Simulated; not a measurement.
# CLiSe4Zn, PBE: a self-consistent calculation at fixed positions

Program: an electronic-structure code (development build), plane waves with its own PAW datasets. The cell is a known structure type with other elements put in, at an estimated volume. It was generated, and needn't be a real material.

## Input

Lengths are in Å, energies in eV and positions fractional. Keys for the starting density, mixing and convergence are left out.

```yaml
crystal:
  lattice:
    - [0.0, 5.923049, 0.0]
    - [5.923049, 0.0, 0.0]
    - [2.961525, 2.961525, -4.600737]
  atoms:
    - { symbol: C, position: [0.75, 0.25, 0.5] }
    - { symbol: Li, position: [0.5, 0.5, 0.0] }
    - { symbol: Se, position: [0.412, 0.9223, 0.7304] }
    - { symbol: Se, position: [0.0777, 0.1424, 0.2696] }
    - { symbol: Se, position: [0.8576, 0.3473, 0.7304] }
    - { symbol: Se, position: [0.6527, 0.588, 0.2696] }
    - { symbol: Zn, position: [0.0, 0.0, 0.0] }
kpoints:
  mp_grid: { grid: [4, 4, 4], shift: [0.0, 0.0, 0.0] }
magnetization:
  spin_polarized: false
scf:
  occupations: { method: fermi_dirac }
  lower_state_search: "off"
hamiltonian:
  pseudopotentials: { kind: paw }
  xc: pbe
basis:
  ecutwfc: 420
```

## Result

- Free energy: -25650.9179 eV per cell, -3664.4168 eV per atom (its zero depends on the PAW datasets)
- Energy extrapolated to zero smearing: -25650.8415 eV per cell
- Valence electrons: 83
- k-points at the start of the run: 14
- Spin: not polarised

Electrons near each atom are the smooth valence density's integral over a sphere (radii in Å: C 1.06, Li 1.40, Se 1.40, Zn 1.40). The spheres may overlap, only waves up to 11 Å⁻¹ are summed, and the values aren't ionic charges.

| Atom | Electrons |
|---|---|
| C 1 | 3.51 |
| Li 2 | 2.91 |
| Se 3 | 14.97 |
| Se 4 | 14.97 |
| Se 5 | 14.97 |
| Se 6 | 14.97 |
| Zn 7 | 11.45 |

Long-wave Fourier components of the smooth valence density, as its integral over the cell times exp(-iG·r), in electrons:

| h k l | d, Å | Re | Im |
|---|---|---|---|
| 0 1 1 | 4.980 | 9.04 | 11.4 |
| 1 0 1 | 4.980 | 9.04 | -11.4 |
| 0 1 0 | 4.980 | 9.04 | -11.4 |
| 1 0 0 | 4.980 | 9.04 | 11.4 |
| 0 0 1 | 4.601 | 2.69 | 0.00 |
| 1 -1 0 | 4.188 | 7.06 | 0.00 |
| 1 1 1 | 4.188 | 7.06 | 0.00 |
| 1 1 2 | 3.097 | 12.9 | 42.1 |
| 1 -1 1 | 3.097 | 12.9 | -42.1 |
| 1 -1 -1 | 3.097 | 12.9 | 42.1 |
| 1 1 0 | 3.097 | 12.9 | -42.1 |
| 0 2 1 | 2.962 | -27.1 | 0.00 |
| 2 0 1 | 2.962 | -27.1 | 0.00 |
| 0 1 2 | 2.724 | 5.09 | 2.88 |

This state isn't known to be the ground state.
